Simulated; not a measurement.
# As2Cu6Se8, a composed functional: a self-consistent calculation at fixed positions

Program: an electronic-structure code (development build), plane waves with its own PAW datasets. The cell is a known structure type with other elements put in, at an estimated volume. It was generated, and needn't be a real material.

## Input

Lengths are in Å, energies in eV and positions fractional. Keys for the starting density, mixing and convergence are left out.

```yaml
crystal:
  lattice:
    - [6.736059, 0.0, 0.0]
    - [0.0, 7.74751, 0.0]
    - [0.0, 0.0, 6.444093]
  atoms:
    - { symbol: As, position: [0.82, 0.0, 0.0] }
    - { symbol: As, position: [0.18, 0.5, 0.5] }
    - { symbol: Cu, position: [0.165, 0.0, 0.5] }
    - { symbol: Cu, position: [0.835, 0.5, 0.0] }
    - { symbol: Cu, position: [0.333, 0.245, 0.99] }
    - { symbol: Cu, position: [0.667, 0.255, 0.49] }
    - { symbol: Cu, position: [0.667, 0.745, 0.49] }
    - { symbol: Cu, position: [0.333, 0.755, 0.99] }
    - { symbol: Se, position: [0.83, 0.0, 0.36] }
    - { symbol: Se, position: [0.17, 0.5, 0.86] }
    - { symbol: Se, position: [0.14, 0.0, 0.875] }
    - { symbol: Se, position: [0.86, 0.5, 0.375] }
    - { symbol: Se, position: [0.33, 0.255, 0.367] }
    - { symbol: Se, position: [0.67, 0.245, 0.867] }
    - { symbol: Se, position: [0.67, 0.755, 0.867] }
    - { symbol: Se, position: [0.33, 0.745, 0.367] }
kpoints:
  mp_grid: { grid: [3, 3, 3], shift: [0.0, 0.5, 0.0] }
magnetization:
  spin_polarized: false
scf:
  occupations: { method: fermi_dirac }
  lower_state_search: "off"
hamiltonian:
  pseudopotentials: { kind: paw }
  xc: { exchange: b88, correlation: lda }
basis:
  ecutwfc: 420
```

## Result

- Free energy: -93951.7603 eV per cell, -5871.9850 eV per atom (its zero depends on the PAW datasets)
- Energy extrapolated to zero smearing: -93951.7368 eV per cell
- Valence electrons: 272
- k-points at the start of the run: 8
- Spin: not polarised

Electrons near each atom are the smooth valence density's integral over a sphere (radii in Å: As 1.40, Cu 1.40, Se 1.40). The spheres may overlap, only waves up to 11 Å⁻¹ are summed, and the values aren't ionic charges.

| Atom | Electrons |
|---|---|
| As 1 | 14.38 |
| As 2 | 14.38 |
| Cu 3 | 18.57 |
| Cu 4 | 18.57 |
| Cu 5 | 18.62 |
| Cu 6 | 18.62 |
| Cu 7 | 18.62 |
| Cu 8 | 18.62 |
| Se 9 | 15.22 |
| Se 10 | 15.22 |
| Se 11 | 15.26 |
| Se 12 | 15.26 |
| Se 13 | 15.22 |
| Se 14 | 15.22 |
| Se 15 | 15.22 |
| Se 16 | 15.22 |

Long-wave Fourier components of the smooth valence density, as its integral over the cell times exp(-iG·r), in electrons:

| h k l | d, Å | Re | Im |
|---|---|---|---|
| 1 0 0 | 6.736 | -1.30 | 0.00 |
| 1 1 0 | 5.083 | 0.00 | -4.09 |
| 1 -1 0 | 5.083 | 0.00 | -4.09 |
| 0 1 1 | 4.954 | -3.84 | -0.31 |
| 0 1 -1 | 4.954 | -3.84 | 0.31 |
| 1 0 1 | 4.657 | 1.59 | -5.18 |
| 1 0 -1 | 4.657 | -1.59 | -5.18 |
| 1 1 1 | 3.991 | -4.49 | 1.30 |
| 1 1 -1 | 3.991 | -4.49 | -1.30 |
| 1 -1 1 | 3.991 | -4.49 | 1.30 |
| 1 -1 -1 | 3.991 | -4.49 | -1.30 |
| 0 2 0 | 3.874 | -9.24 | 0.00 |
| 2 0 0 | 3.368 | -101 | 0.00 |
| 1 2 0 | 3.358 | 104 | 0.00 |

This state isn't known to be the ground state.
